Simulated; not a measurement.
# Pt3Cr3As3, a composed functional: a self-consistent calculation at fixed positions

Program: an electronic-structure code (development build), plane waves with its own PAW datasets. The cell is a known structure type with other elements put in, then strained and with its atoms displaced. It was generated, and needn't be a real material.

## Input

Lengths are in Å, energies in eV and positions fractional. Keys for the starting density, mixing and convergence are left out.

```yaml
crystal:
  lattice:
    - [6.206512, -0.002122, 0.001251]
    - [-3.105094, 5.371268, 3.2e-05]
    - [0.000749, 0.000454, 3.712384]
  atoms:
    - { symbol: Pt, position: [0.239456, 0.013965, 0.979349] }
    - { symbol: Pt, position: [0.71269, 0.736471, 0.031058] }
    - { symbol: Pt, position: [0.990451, 0.221, 0.99543] }
    - { symbol: Cr, position: [0.603521, 0.022502, 0.453186] }
    - { symbol: Cr, position: [0.442336, 0.418098, 0.480352] }
    - { symbol: Cr, position: [0.005869, 0.595677, 0.512587] }
    - { symbol: As, position: [0.993413, 0.944518, 0.465937] }
    - { symbol: As, position: [0.306554, 0.680294, 0.934987] }
    - { symbol: As, position: [0.679713, 0.323927, 0.963623] }
kpoints:
  mp_grid: { grid: [4, 4, 5], shift: [0.5, 0.5, 0.5] }
magnetization:
  spin_polarized: false
scf:
  occupations: { method: fermi_dirac }
  lower_state_search: "off"
hamiltonian:
  pseudopotentials: { kind: paw }
  xc:
    exchange: { pbe: { weight: 1.0, kappa: 0.62, mu: 0.1716 } }
    correlation: pbe
basis:
  ecutwfc: 420
```

## Result

- Free energy: -61893.3792 eV per cell, -6877.0421 eV per atom (its zero depends on the PAW datasets)
- Energy extrapolated to zero smearing: -61893.1773 eV per cell
- Valence electrons: 141
- k-points at the start of the run: 40
- Spin: not polarised

Electrons near each atom are the smooth valence density's integral over a sphere (radii in Å: Pt 1.40, Cr 1.40, As 1.40). The spheres may overlap, only waves up to 11 Å⁻¹ are summed, and the values aren't ionic charges.

| Atom | Electrons |
|---|---|
| Pt 1 | 17.76 |
| Pt 2 | 17.60 |
| Pt 3 | 17.53 |
| Cr 4 | 13.48 |
| Cr 5 | 13.39 |
| Cr 6 | 13.78 |
| As 7 | 15.40 |
| As 8 | 14.77 |
| As 9 | 14.85 |

Long-wave Fourier components of the smooth valence density, as its integral over the cell times exp(-iG·r), in electrons:

| h k l | d, Å | Re | Im |
|---|---|---|---|
| 1 -1 0 | 5.375 | 5.55 | -4.97 |
| 1 0 0 | 5.372 | 6.65 | 3.26 |
| 0 1 0 | 5.370 | 8.86 | 2.61 |
| 0 0 1 | 3.712 | 17.0 | 0.63 |
| 2 -1 0 | 3.103 | 0.87 | 2.73 |
| 1 -2 0 | 3.102 | 7.75 | -5.30 |
| 1 1 0 | 3.100 | 13.4 | -1.03 |
| 1 -1 1 | 3.055 | -0.41 | -1.86 |
| 1 0 1 | 3.055 | 4.96 | -1.31 |
| 1 -1 -1 | 3.054 | -2.99 | 13.3 |
| 0 1 1 | 3.054 | 1.63 | -9.79 |
| 1 0 -1 | 3.053 | -8.24 | -2.24 |
| 0 1 -1 | 3.053 | 1.01 | 1.19 |
| 2 -2 0 | 2.688 | 12.3 | -5.55 |

This state isn't known to be the ground state.
